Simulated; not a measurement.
# O4Os2, a composed functional +U: a self-consistent calculation at fixed positions

Program: an electronic-structure code (development build), plane waves with its own PAW datasets. The cell matches entry 1538149 of the Crystallography Open Database, at 1.007 times its volume per atom.

## Input

Lengths are in Å, energies in eV and positions fractional. Keys for the starting density, mixing and convergence are left out.

```yaml
crystal:
  lattice:
    - [4.529078, 0.0, 0.0]
    - [0.0, 4.529078, 0.0]
    - [0.0, 0.0, 3.203128]
  atoms:
    - { symbol: O, position: [0.313, 0.313, 0.0] }
    - { symbol: O, position: [0.187, 0.813, 0.5] }
    - { symbol: O, position: [0.687, 0.687, 0.0] }
    - { symbol: O, position: [0.813, 0.187, 0.5] }
    - { symbol: Os, position: [0.0, 0.0, 0.0] }
    - { symbol: Os, position: [0.5, 0.5, 0.5] }
kpoints:
  mp_grid: { grid: [4, 4, 6], shift: [0.5, 0.5, 0.5] }
magnetization:
  spin_polarized: false
scf:
  occupations: { method: fermi_dirac }
  lower_state_search: "off"
hamiltonian:
  pseudopotentials: { kind: paw }
  xc: { exchange: r2scan, correlation: pbesol }
  hubbard:
    projectors: all-electron-ortho-atomic
    sites: [{ species: Os, l: d, u_eff: 3.83 }]
basis:
  ecutwfc: 500
```

## Result

- Free energy: -25090.2208 eV per cell, -4181.7035 eV per atom (its zero depends on the PAW datasets)
- Energy extrapolated to zero smearing: -25090.2028 eV per cell
- Valence electrons: 56
- k-points at the start of the run: 9
- Spin: not polarised

Electrons near each atom are the smooth valence density's integral over a sphere (radii in Å: O 0.95, Os 1.40). The spheres may overlap, only waves up to 11 Å⁻¹ are summed, and the values aren't ionic charges.

| Atom | Electrons |
|---|---|
| O 1 | 5.82 |
| O 2 | 5.82 |
| O 3 | 5.82 |
| O 4 | 5.82 |
| Os 5 | 15.30 |
| Os 6 | 15.30 |

Eigenvalues of the Hubbard occupation matrices (for one spin):

- Os 5 5d: 0.33 0.36 0.49 0.86 0.98
- Os 6 5d: 0.33 0.36 0.49 0.86 0.98

Long-wave Fourier components of the smooth valence density, as its integral over the cell times exp(-iG·r), in electrons:

| h k l | d, Å | Re | Im |
|---|---|---|---|
| 1 1 0 | 3.203 | 21.7 | 0.00 |
| 1 -1 0 | 3.203 | 21.7 | 0.00 |
| 0 1 1 | 2.615 | 9.18 | 0.00 |
| 0 1 -1 | 2.615 | 9.18 | 0.00 |
| 1 0 1 | 2.615 | 9.18 | 0.00 |
| 1 0 -1 | 2.615 | 9.18 | 0.00 |
| 1 1 1 | 2.265 | -11.8 | 0.00 |
| 1 1 -1 | 2.265 | -11.8 | 0.00 |
| 1 -1 1 | 2.265 | 11.8 | 0.00 |
| 1 -1 -1 | 2.265 | 11.8 | 0.00 |
| 0 2 0 | 2.264 | 2.89 | 0.00 |
| 2 0 0 | 2.264 | 2.89 | 0.00 |
| 1 2 0 | 2.026 | 8.14 | 0.00 |
| 1 -2 0 | 2.026 | -8.14 | 0.00 |

This state isn't known to be the ground state.
